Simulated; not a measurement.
# ErHg, LDA: a self-consistent calculation at fixed positions

Program: an electronic-structure code (development build), plane waves with its own PAW datasets. The cell is a known structure type with other elements put in, at an estimated volume. It was generated, and needn't be a real material.

## Input

Lengths are in Å, energies in eV and positions fractional. Keys for the starting density, mixing and convergence are left out.

```yaml
crystal:
  lattice:
    - [0.0, 3.011668, 3.011668]
    - [3.011668, 0.0, 3.011668]
    - [3.011668, 3.011668, 0.0]
  atoms:
    - { symbol: Er, position: [0.0, 0.0, 0.0] }
    - { symbol: Hg, position: [0.5, 0.5, 0.5] }
kpoints:
  mp_grid: { grid: [5, 5, 5], shift: [0.0, 0.0, 0.0] }
magnetization:
  spin_polarized: false
scf:
  occupations: { method: fermi_dirac, width: 0.0266 }
  lower_state_search: "off"
hamiltonian:
  pseudopotentials: { kind: paw }
  xc: lda
basis:
  ecutwfc: 420
```

## Result

- Free energy: -25384.8194 eV per cell, -12692.4097 eV per atom (its zero depends on the PAW datasets)
- Energy extrapolated to zero smearing: -25384.7684 eV per cell
- Valence electrons: 42
- k-points at the start of the run: 10
- Spin: not polarised

Electrons near each atom are the smooth valence density's integral over a sphere (radii in Å: Er 1.40, Hg 1.40). The spheres may overlap, only waves up to 11 Å⁻¹ are summed, and the values aren't ionic charges.

| Atom | Electrons |
|---|---|
| Er 1 | 20.02 |
| Hg 2 | 18.73 |

Long-wave Fourier components of the smooth valence density, as the integral over the cell of the density times exp(-iG·r), in electrons:

| h k l | d, Å | Re | Im |
|---|---|---|---|
| 0 0 1 | 3.478 | 1.92 | 0.00 |
| 0 1 0 | 3.478 | 1.92 | 0.00 |
| 1 0 0 | 3.478 | 1.92 | 0.00 |
| 1 1 1 | 3.478 | 1.92 | 0.00 |
| 0 1 1 | 3.012 | 27.1 | 0.00 |
| 1 0 1 | 3.012 | 27.1 | 0.00 |
| 1 1 0 | 3.012 | 27.1 | 0.00 |
| 0 1 -1 | 2.130 | 19.5 | 0.00 |
| 1 0 -1 | 2.130 | 19.5 | 0.00 |
| 1 1 2 | 2.130 | 19.5 | 0.00 |
| 1 2 1 | 2.130 | 19.5 | 0.00 |
| 1 -1 0 | 2.130 | 19.5 | 0.00 |
| 2 1 1 | 2.130 | 19.5 | 0.00 |
| 0 1 2 | 1.816 | 2.65 | 0.00 |

This state isn't known to be the ground state. Spin polarisation was switched off, and a magnetic state may lie much lower.
